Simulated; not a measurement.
# Yb2Cs2Se5Zn2, PBE: a self-consistent calculation at fixed positions

Program: an electronic-structure code (development build), plane waves with its own PAW datasets. The cell is a crystal's, with a point defect. It was generated, and needn't be a real material.

## Input

Lengths are in Å, energies in eV and positions fractional. Keys for the starting density, mixing and convergence are left out.

```yaml
crystal:
  lattice:
    - [4.243048, 0.02165, -0.033017]
    - [2.079693, -7.869872, 0.112373]
    - [0.087339, 0.176455, -10.486696]
  atoms:
    - { symbol: Yb, position: [0.024837, 0.995538, 0.998409] }
    - { symbol: Yb, position: [0.984127, 0.999878, 0.505509] }
    - { symbol: Cs, position: [0.758478, 0.551138, 0.7521] }
    - { symbol: Cs, position: [0.271859, 0.478268, 0.250554] }
    - { symbol: Se, position: [0.601153, 0.75957, 0.447474] }
    - { symbol: Se, position: [0.603066, 0.768023, 0.0488] }
    - { symbol: Se, position: [0.394928, 0.231653, 0.547447] }
    - { symbol: Se, position: [0.059018, 0.910779, 0.752022] }
    - { symbol: Se, position: [0.95007, 0.125695, 0.253653] }
    - { symbol: Zn, position: [0.423538, 0.087099, 0.742361] }
    - { symbol: Zn, position: [0.545611, 0.933799, 0.237178] }
kpoints:
  mp_grid: { grid: [5, 3, 2], shift: [0.5, 0.5, 0.5] }
magnetization:
  spin_polarized: false
scf:
  occupations: { method: fermi_dirac }
  lower_state_search: "off"
hamiltonian:
  pseudopotentials: { kind: paw }
  xc: pbe
basis:
  ecutwfc: 420
```

## Result

- Free energy: -72927.5311 eV per cell, -6629.7756 eV per atom (its zero depends on the PAW datasets)
- Energy extrapolated to zero smearing: -72927.3685 eV per cell
- Valence electrons: 170
- k-points at the start of the run: 15
- Spin: not polarised

Electrons near each atom are the smooth valence density's integral over a sphere (radii in Å: Yb 1.40, Cs 1.40, Se 1.40, Zn 1.40). The spheres may overlap, only waves up to 11 Å⁻¹ are summed, and the values aren't ionic charges.

| Atom | Electrons |
|---|---|
| Yb 1 | 22.08 |
| Yb 2 | 22.06 |
| Cs 3 | 6.69 |
| Cs 4 | 6.70 |
| Se 5 | 15.05 |
| Se 6 | 15.15 |
| Se 7 | 15.11 |
| Se 8 | 15.21 |
| Se 9 | 15.13 |
| Zn 10 | 11.29 |
| Zn 11 | 11.29 |

Long-wave Fourier components of the smooth valence density, as its integral over the cell times exp(-iG·r), in electrons:

| h k l | d, Å | Re | Im |
|---|---|---|---|
| 0 0 1 | 10.481 | -14.5 | -4.14 |
| 0 1 0 | 7.877 | 77.8 | 13.1 |
| 0 1 -1 | 6.399 | -2.85 | 13.1 |
| 0 1 1 | 6.199 | 1.72 | 18.0 |
| 0 0 2 | 5.241 | 14.8 | -9.85 |
| 0 1 -2 | 4.431 | 22.2 | 17.6 |
| 0 1 2 | 4.298 | 6.43 | 9.75 |
| 1 0 0 | 4.107 | 12.9 | 4.08 |
| 1 1 0 | 4.086 | 14.8 | -14.3 |
| 0 2 0 | 3.939 | 24.4 | -1.62 |
| 1 0 1 | 3.855 | 22.5 | 8.56 |
| 1 1 1 | 3.816 | -2.67 | -9.43 |
| 1 1 -1 | 3.799 | 17.2 | -15.2 |
| 1 0 -1 | 3.793 | -4.67 | -2.34 |

This state isn't known to be the ground state.
